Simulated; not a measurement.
# Ge2BLi4, PBE: a self-consistent calculation at fixed positions

Program: an electronic-structure code (development build), plane waves with its own PAW datasets. The cell is strained, with displaced atoms. It was generated, and needn't be a real material.

## Input

Lengths are in Å, energies in eV and positions fractional. Keys for the starting density, mixing and convergence are left out.

```yaml
crystal:
  lattice:
    - [4.508434, -0.031616, -0.022264]
    - [-2.281598, 3.883877, 0.007066]
    - [-2.293826, 1.298736, 6.183576]
  atoms:
    - { symbol: Ge, position: [0.389252, 0.585139, 0.213621] }
    - { symbol: Ge, position: [0.25877, 0.711296, 0.806816] }
    - { symbol: B, position: [0.134729, 0.914005, 0.374608] }
    - { symbol: Li, position: [0.834534, 0.188669, 0.520032] }
    - { symbol: Li, position: [0.726136, 0.322641, 0.112121] }
    - { symbol: Li, position: [0.017081, 0.013033, 0.99665] }
    - { symbol: Li, position: [0.526243, 0.487935, 0.626318] }
kpoints:
  mp_grid: { grid: [5, 5, 3], shift: [0.0, 0.5, 0.5] }
magnetization:
  spin_polarized: false
scf:
  occupations: { method: fermi_dirac }
  lower_state_search: "off"
hamiltonian:
  pseudopotentials: { kind: paw }
  xc: pbe
basis:
  ecutwfc: 420
```

## Result

- Free energy: -9563.5455 eV per cell, -1366.2208 eV per atom (its zero depends on the PAW datasets)
- Energy extrapolated to zero smearing: -9563.4958 eV per cell
- Valence electrons: 43
- k-points at the start of the run: 38
- Spin: not polarised

Electrons near each atom are the smooth valence density's integral over a sphere (radii in Å: Ge 1.40, B 1.15, Li 1.40). The spheres may overlap, only waves up to 11 Å⁻¹ are summed, and the values aren't ionic charges.

| Atom | Electrons |
|---|---|
| Ge 1 | 12.85 |
| Ge 2 | 12.83 |
| B 3 | 2.22 |
| Li 4 | 2.60 |
| Li 5 | 2.75 |
| Li 6 | 2.80 |
| Li 7 | 2.73 |

Long-wave Fourier components of the smooth valence density, as its integral over the cell times exp(-iG·r), in electrons:

| h k l | d, Å | Re | Im |
|---|---|---|---|
| 0 0 1 | 6.174 | 5.70 | -1.62 |
| 1 -1 -1 | 3.840 | -7.53 | 13.6 |
| 0 1 0 | 3.788 | -10.5 | 12.9 |
| 1 0 0 | 3.782 | -6.95 | -15.3 |
| 1 -1 0 | 3.599 | -5.19 | 11.4 |
| 1 0 -1 | 3.584 | -3.87 | -10.5 |
| 0 1 1 | 3.566 | -6.53 | 9.30 |
| 0 0 2 | 3.087 | -12.3 | -0.57 |
| 1 -1 -2 | 3.002 | 2.26 | -1.92 |
| 0 1 -1 | 2.972 | 2.58 | -0.16 |
| 1 0 1 | 2.956 | 2.60 | 0.44 |
| 1 0 -2 | 2.689 | 2.69 | 8.29 |
| 1 -1 1 | 2.682 | 2.63 | -7.39 |
| 0 1 2 | 2.672 | 4.57 | -7.37 |

This state isn't known to be the ground state.
